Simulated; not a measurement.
# Si6N8, r2SCAN: a self-consistent calculation at fixed positions

Program: an electronic-structure code (development build), plane waves with its own PAW datasets. The cell matches entry 2102555 of the Crystallography Open Database, at 0.987 times its volume per atom.

## Input

Lengths are in Å, energies in eV and positions fractional. Keys for the starting density, mixing and convergence are left out.

```yaml
crystal:
  lattice:
    - [7.56798509, 0.0, 0.0]
    - [-3.78399254, 6.5540722, 0.0]
    - [0.0, 0.0, 2.89299719]
  atoms:
    - { symbol: Si, position: [0.76847, 0.17453, 0.25] }
    - { symbol: Si, position: [0.59394, 0.76847, 0.75] }
    - { symbol: Si, position: [0.82547, 0.59394, 0.25] }
    - { symbol: Si, position: [0.23153, 0.82547, 0.75] }
    - { symbol: Si, position: [0.40606, 0.23153, 0.25] }
    - { symbol: Si, position: [0.17453, 0.40606, 0.75] }
    - { symbol: "N", position: [0.03054, 0.33023, 0.2459] }
    - { symbol: "N", position: [0.70031, 0.03054, 0.7459] }
    - { symbol: "N", position: [0.66977, 0.70031, 0.2459] }
    - { symbol: "N", position: [0.96946, 0.66977, 0.7459] }
    - { symbol: "N", position: [0.29969, 0.96946, 0.2459] }
    - { symbol: "N", position: [0.33023, 0.29969, 0.7459] }
    - { symbol: "N", position: [0.66666, 0.33333, 0.2502] }
    - { symbol: "N", position: [0.33333, 0.66666, 0.7502] }
kpoints:
  mp_grid: { grid: [3, 3, 6], shift: [0.0, 0.0, 0.5] }
magnetization:
  spin_polarized: false
scf:
  occupations: { method: fermi_dirac, width: 0.0909 }
  lower_state_search: "off"
hamiltonian:
  pseudopotentials: { kind: paw }
  xc: r2scan
basis:
  ecutwfc: 500
```

## Result

- Free energy: -6930.8207 eV per cell, -495.0586 eV per atom (its zero depends on the PAW datasets)
- Energy extrapolated to zero smearing: -6930.8207 eV per cell
- Valence electrons: 64
- k-points at the start of the run: 9
- Spin: not polarised

Electrons near each atom are the smooth valence density's integral over a sphere (radii in Å: Si 1.40, N 1.02). The spheres may overlap, only waves up to 11 Å⁻¹ are summed, and the values aren't ionic charges.

| Atom | Electrons |
|---|---|
| Si 1 | 5.76 |
| Si 2 | 5.76 |
| Si 3 | 5.76 |
| Si 4 | 5.76 |
| Si 5 | 5.76 |
| Si 6 | 5.76 |
| N 7 | 5.41 |
| N 8 | 5.41 |
| N 9 | 5.41 |
| N 10 | 5.41 |
| N 11 | 5.41 |
| N 12 | 5.41 |
| N 13 | 5.43 |
| N 14 | 5.43 |

Long-wave Fourier components of the smooth valence density, as its integral over the cell times exp(-iG·r), in electrons:

| h k l | d, Å | Re | Im |
|---|---|---|---|
| 0 1 0 | 6.554 | -4.39 | 0.00 |
| 1 0 0 | 6.554 | -4.39 | 0.00 |
| 1 -1 0 | 6.554 | -4.39 | 0.00 |
| 1 -2 0 | 3.784 | -5.35 | 0.00 |
| 1 1 0 | 3.784 | -5.35 | 0.00 |
| 2 -1 0 | 3.784 | -5.35 | 0.00 |
| 0 2 0 | 3.277 | -9.70 | 0.00 |
| 2 0 0 | 3.277 | -9.70 | 0.00 |
| 2 -2 0 | 3.277 | -9.70 | 0.00 |
| 0 1 1 | 2.647 | -5.50 | 0.05 |
| 0 1 -1 | 2.647 | 5.50 | 0.05 |
| 1 0 1 | 2.647 | 5.50 | -0.05 |
| 1 0 -1 | 2.647 | -5.50 | -0.05 |
| 1 -1 1 | 2.647 | -5.50 | 0.05 |

This state isn't known to be the ground state.
